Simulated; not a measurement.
# As4Sn4, r2SCAN: a self-consistent calculation at fixed positions

Program: an electronic-structure code (development build), plane waves with its own PAW datasets. The cell is a crystal's, with a point defect. It was generated, and needn't be a real material.

## Input

Lengths are in Å, energies in eV and positions fractional. Keys for the starting density, mixing and convergence are left out.

```yaml
crystal:
  lattice:
    - [-5.604331, 0.056634, -0.030548]
    - [0.030548, -0.054445, 5.563787]
    - [2.760805, 5.596017, 2.742722]
  atoms:
    - { symbol: As, position: [0.958488, 0.001229, 0.973133] }
    - { symbol: Sn, position: [0.48763, 0.509179, 0.987577] }
    - { symbol: Sn, position: [0.742089, 0.751146, 0.485422] }
    - { symbol: Sn, position: [0.251129, 0.261473, 0.50198] }
    - { symbol: Sn, position: [0.743692, 0.224687, 0.498333] }
    - { symbol: As, position: [0.248563, 0.779125, 0.497119] }
    - { symbol: As, position: [0.024155, 0.497387, 0.012528] }
    - { symbol: As, position: [0.512034, 0.004029, 0.01406] }
kpoints:
  mp_grid: { grid: [4, 4, 3], shift: [0.0, 0.0, 0.0] }
magnetization:
  spin_polarized: false
scf:
  occupations: { method: fermi_dirac }
  lower_state_search: "off"
hamiltonian:
  pseudopotentials: { kind: paw }
  xc: r2scan
basis:
  ecutwfc: 500
```

## Result

- Free energy: -43611.5862 eV per cell, -5451.4483 eV per atom (its zero depends on the PAW datasets)
- Energy extrapolated to zero smearing: -43611.5442 eV per cell
- Valence electrons: 116
- k-points at the start of the run: 26
- Spin: not polarised

Electrons near each atom are the smooth valence density's integral over a sphere (radii in Å: As 1.40, Sn 1.40). The spheres may overlap, only waves up to 11 Å⁻¹ are summed, and the values aren't ionic charges.

| Atom | Electrons |
|---|---|
| As 1 | 13.92 |
| Sn 2 | 12.27 |
| Sn 3 | 12.33 |
| Sn 4 | 12.31 |
| Sn 5 | 12.50 |
| As 6 | 14.08 |
| As 7 | 14.04 |
| As 8 | 14.10 |

Long-wave Fourier components of the smooth valence density, as its integral over the cell times exp(-iG·r), in electrons:

| h k l | d, Å | Re | Im |
|---|---|---|---|
| 0 0 1 | 5.650 | 2.72 | -0.38 |
| 1 0 0 | 5.060 | 0.11 | -0.12 |
| 0 1 0 | 5.029 | 4.95 | 1.52 |
| 1 0 -1 | 4.981 | 1.43 | 1.65 |
| 0 1 1 | 4.953 | -0.73 | -0.40 |
| 1 -1 -1 | 3.969 | -0.24 | 2.64 |
| 1 1 0 | 3.927 | -0.53 | 6.14 |
| 1 -1 0 | 3.291 | -3.98 | 6.40 |
| 1 1 1 | 3.225 | -4.21 | 9.54 |
| 1 1 -1 | 3.224 | -3.61 | 0.49 |
| 1 -1 -2 | 3.206 | -3.71 | -2.84 |
| 1 0 1 | 3.155 | 2.41 | 4.26 |
| 0 1 -1 | 3.147 | -1.82 | -2.73 |
| 1 0 -2 | 3.098 | 2.75 | -3.05 |

This state isn't known to be the ground state.
